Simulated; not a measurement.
# Ni2P2Y, ωPBEh: a self-consistent calculation at fixed positions

Program: an electronic-structure code (development build), plane waves with its own PAW datasets. The cell is a crystal's, with a point defect. It was generated, and needn't be a real material.

## Input

Lengths are in Å, energies in eV and positions fractional. Keys for the starting density, mixing and convergence are left out.

```yaml
crystal:
  lattice:
    - [0.005537, 3.78614, 0.01015]
    - [3.796307, 0.005537, 0.010902]
    - [1.88774, 1.883566, -4.588528]
  atoms:
    - { symbol: Ni, position: [0.37488, 0.396337, 0.239735], spin: 2.0 }
    - { symbol: P, position: [0.655872, 0.666293, 0.747168] }
    - { symbol: P, position: [0.7754, 0.281772, 0.507032] }
    - { symbol: Ni, position: [0.26632, 0.75489, 0.493651], spin: 2.0 }
    - { symbol: "Y", position: [0.006245, 0.013036, 0.003812] }
kpoints:
  mp_grid: { grid: [3, 3, 2], shift: [0, 0, 0] }
magnetization:
  spin_polarized: true
scf:
  occupations: { method: cold, width: 0.0323 }
hamiltonian:
  pseudopotentials: { kind: paw }
  xc: wpbeh
basis:
  ecutwfc: 420
```

## Result

The hybrid ran on the mesh above. Its free energy and density were then corrected to a 5×5×4 mesh, by adding the change that a PBE run showed between the two meshes.

- Free energy: -17042.5670 eV per cell, -3408.5134 eV per atom (its zero depends on the PAW datasets)
- Valence electrons: 57
- k-points at the start of the run: 10
- Spin: collinear
- Total spin moment of the cell: about 0.0 μB

Electrons near each atom are the smooth valence density's integral over a sphere (radii in Å: Ni 1.38, P 1.39, Y 1.40). The spheres may overlap, only waves up to 11 Å⁻¹ are summed, and the values aren't ionic charges. The spin moments are the program's own, from other spheres that don't overlap.

| Atom | Electrons | Spin moment, μB |
|---|---|---|
| Ni 1 | 18.51 | 0.04 |
| P 2 | 5.37 | 0.01 |
| P 3 | 5.28 | 0.01 |
| Ni 4 | 18.45 | 0.03 |
| Y 5 | 9.01 | 0.00 |

Long-wave Fourier components of the smooth valence density, as its integral over the cell times exp(-iG·r), in electrons:

| h k l | d, Å | Re | Im |
|---|---|---|---|
| 0 0 1 | 4.599 | -10.4 | -13.4 |
| 0 1 0 | 3.516 | -6.65 | 5.04 |
| 1 0 0 | 3.508 | -6.64 | -21.0 |
| 0 1 1 | 3.502 | -4.77 | -3.21 |
| 1 0 1 | 3.494 | -6.40 | 20.3 |
| 1 1 1 | 2.685 | 4.43 | -0.36 |
| 1 -1 0 | 2.677 | 4.38 | 2.90 |
| 0 1 -1 | 2.392 | 10.6 | -20.9 |
| 1 0 -1 | 2.389 | 14.2 | 2.40 |
| 0 1 2 | 2.379 | 12.0 | 18.3 |
| 1 0 2 | 2.377 | 11.5 | -2.64 |
| 1 1 0 | 2.326 | 17.3 | 8.69 |
| 1 -1 1 | 2.314 | 18.5 | -11.1 |
| 1 -1 -1 | 2.313 | 15.3 | 9.94 |

This state isn't known to be the ground state.
